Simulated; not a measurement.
# Bi2O9SrTa2, a composed functional: a self-consistent calculation at fixed positions

Program: an electronic-structure code (development build), plane waves with its own PAW datasets. The cell is strained, with displaced atoms. It was generated, and needn't be a real material.

## Input

Lengths are in Å, energies in eV and positions fractional. Keys for the starting density, mixing and convergence are left out.

```yaml
crystal:
  lattice:
    - [-1.93853789, 2.18520901, 12.35062715]
    - [2.08996099, -1.74194003, 12.30504292]
    - [1.87967127, 1.68307341, -12.28139172]
  atoms:
    - { symbol: Bi, position: [0.20913047, 0.18747911, 0.99714589] }
    - { symbol: Bi, position: [0.81317855, 0.81158635, 0.02534352] }
    - { symbol: O, position: [0.51733171, 0.49228402, 0.00292546] }
    - { symbol: O, position: [0.3242675, 0.35244106, 0.985928] }
    - { symbol: O, position: [0.64225341, 0.67068928, 0.0142612] }
    - { symbol: Sr, position: [0.02142419, 0.98977488, 0.00426106] }
    - { symbol: O, position: [0.76287526, 0.24093277, 0.49773876] }
    - { symbol: O, position: [0.22318511, 0.77284907, 0.500809] }
    - { symbol: O, position: [0.56261012, 0.07709168, 0.49969024] }
    - { symbol: O, position: [0.10191729, 0.59260031, 0.54265557] }
    - { symbol: O, position: [0.4278261, 0.90640778, 0.49923415] }
    - { symbol: O, position: [0.88181329, 0.40187304, 0.43148063] }
    - { symbol: Ta, position: [0.40722099, 0.42726813, 0.00824182] }
    - { symbol: Ta, position: [0.5593546, 0.58980256, 0.98649911] }
kpoints:
  mp_grid: { grid: [5, 5, 7], shift: [0.0, 0.5, 0.5] }
magnetization:
  spin_polarized: false
scf:
  occupations: { method: fermi_dirac, width: 0.019 }
  lower_state_search: "off"
hamiltonian:
  pseudopotentials: { kind: paw }
  xc: { exchange: rpbe, correlation: lyp }
basis:
  ecutwfc: 420
```

## Result

- Free energy: -53344.4778 eV per cell, -3810.3198 eV per atom (its zero depends on the PAW datasets)
- Energy extrapolated to zero smearing: -53344.4778 eV per cell
- Valence electrons: 120
- k-points at the start of the run: 88
- Spin: not polarised

Electrons near each atom are the smooth valence density's integral over a sphere (radii in Å: Bi 1.40, O 0.95, Sr 1.40, Ta 1.40). The spheres may overlap, only waves up to 11 Å⁻¹ are summed, and the values aren't ionic charges.

| Atom | Electrons |
|---|---|
| Bi 1 | 12.56 |
| Bi 2 | 12.61 |
| O 3 | 5.84 |
| O 4 | 5.93 |
| O 5 | 5.91 |
| Sr 6 | 8.11 |
| O 7 | 5.70 |
| O 8 | 5.72 |
| O 9 | 5.85 |
| O 10 | 5.96 |
| O 11 | 5.83 |
| O 12 | 5.88 |
| Ta 13 | 12.73 |
| Ta 14 | 13.11 |

Long-wave Fourier components of the smooth valence density, as the integral over the cell of the density times exp(-iG·r), in electrons:

| h k l | d, Å | Re | Im |
|---|---|---|---|
| 1 1 -1 | 12.321 | 2.52 | 0.03 |
| 2 2 -2 | 6.161 | 5.42 | -3.10 |
| 3 3 -3 | 4.107 | -20.5 | -4.21 |
| 0 1 0 | 3.925 | -10.4 | 1.67 |
| 1 0 -1 | 3.910 | -16.6 | -1.59 |
| 1 0 0 | 3.840 | -13.2 | -2.55 |
| 0 1 -1 | 3.797 | -13.1 | 1.02 |
| 1 2 -1 | 3.591 | -5.52 | -0.24 |
| 2 1 -2 | 3.555 | -2.73 | 1.54 |
| 2 1 -1 | 3.547 | -9.31 | 1.75 |
| 1 2 -2 | 3.450 | 0.04 | -1.71 |
| 2 3 -2 | 3.111 | 27.6 | -1.22 |
| 3 2 -2 | 3.096 | 26.7 | 1.75 |
| 4 4 -4 | 3.080 | -13.0 | -4.40 |

This state isn't known to be the ground state.
